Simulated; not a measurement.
# U2Ni4Si4, PBE: a self-consistent calculation at fixed positions

Program: an electronic-structure code (development build), plane waves with its own PAW datasets. The cell is a known structure type with other elements put in, at an estimated volume. It was generated, and needn't be a real material.

## Input

Lengths are in Å, energies in eV and positions fractional. Keys for the starting density, mixing and convergence are left out.

```yaml
crystal:
  lattice:
    - [4.05484067, 4.05484067, 0.0]
    - [-4.05484067, 4.05484067, 0.0]
    - [2.02741983, 2.02741983, -4.67304009]
  atoms:
    - { symbol: U, position: [0.0, 0.0, 0.0], spin: 2.0 }
    - { symbol: U, position: [0.5, 0.5, 0.0], spin: -2.0 }
    - { symbol: Ni, position: [0.0, 0.75, 0.5], spin: 2.0 }
    - { symbol: Ni, position: [0.5, 0.25, 0.5], spin: -2.0 }
    - { symbol: Ni, position: [0.0, 0.25, 0.5], spin: 2.0 }
    - { symbol: Ni, position: [0.5, 0.75, 0.5], spin: -2.0 }
    - { symbol: Si, position: [0.376, 0.0, 0.248], spin: 0.0 }
    - { symbol: Si, position: [0.876, 0.5, 0.248], spin: 0.0 }
    - { symbol: Si, position: [0.124, 0.5, 0.752], spin: 0.0 }
    - { symbol: Si, position: [0.624, 0.0, 0.752], spin: 0.0 }
kpoints:
  mp_grid: { grid: [4, 3, 4], shift: [0.0, 0.5, 0.0] }
magnetization:
  spin_polarized: true
scf:
  occupations: { method: fermi_dirac, width: 0.0981 }
hamiltonian:
  pseudopotentials: { kind: paw }
  xc: pbe
basis:
  ecutwfc: 420
```

## Result

- Free energy: -54089.3697 eV per cell, -5408.9370 eV per atom (its zero depends on the PAW datasets)
- Energy extrapolated to zero smearing: -54089.1553 eV per cell
- Valence electrons: 116
- k-points at the start of the run: 20
- Spin: collinear
- Total spin moment of the cell: about 0.0 μB

Electrons near each atom are the smooth valence density's integral over a sphere (radii in Å: U 1.40, Ni 1.38, Si 1.40). The spheres may overlap, only waves up to 11 Å⁻¹ are summed, and the values aren't ionic charges. The spin moments are the program's own, from other spheres that don't overlap.

| Atom | Electrons | Spin moment, μB |
|---|---|---|
| U 1 | 10.82 | 1.81 |
| U 2 | 10.82 | -1.81 |
| Ni 3 | 17.94 | 0.00 |
| Ni 4 | 17.94 | 0.00 |
| Ni 5 | 17.94 | 0.00 |
| Ni 6 | 17.94 | 0.00 |
| Si 7 | 3.74 | 0.00 |
| Si 8 | 3.74 | 0.00 |
| Si 9 | 3.74 | 0.00 |
| Si 10 | 3.74 | 0.00 |

Long-wave Fourier components of the smooth valence density, as the integral over the cell of the density times exp(-iG·r), in electrons:

| h k l | d, Å | Re | Im |
|---|---|---|---|
| 0 0 1 | 4.673 | -45.0 | 0.00 |
| 1 1 0 | 3.720 | 9.65 | 0.00 |
| 1 -1 0 | 3.720 | 9.65 | 0.00 |
| 1 1 1 | 3.720 | 9.65 | 0.00 |
| 1 -1 1 | 3.720 | 9.65 | 0.00 |
| 0 2 0 | 2.867 | -39.6 | 0.00 |
| 2 0 1 | 2.867 | -39.7 | 0.00 |
| 1 1 -1 | 2.470 | 8.75 | 0.00 |
| 1 -1 -1 | 2.470 | 8.75 | 0.00 |
| 1 1 2 | 2.470 | 8.75 | 0.00 |
| 1 -1 2 | 2.470 | 8.75 | 0.00 |
| 2 0 0 | 2.444 | 55.7 | 0.00 |
| 0 2 1 | 2.444 | 55.7 | 0.00 |
| 0 2 -1 | 2.444 | 55.7 | 0.00 |

This state isn't known to be the ground state. An open f shell has many self-consistent states, and a run often ends in a higher one.
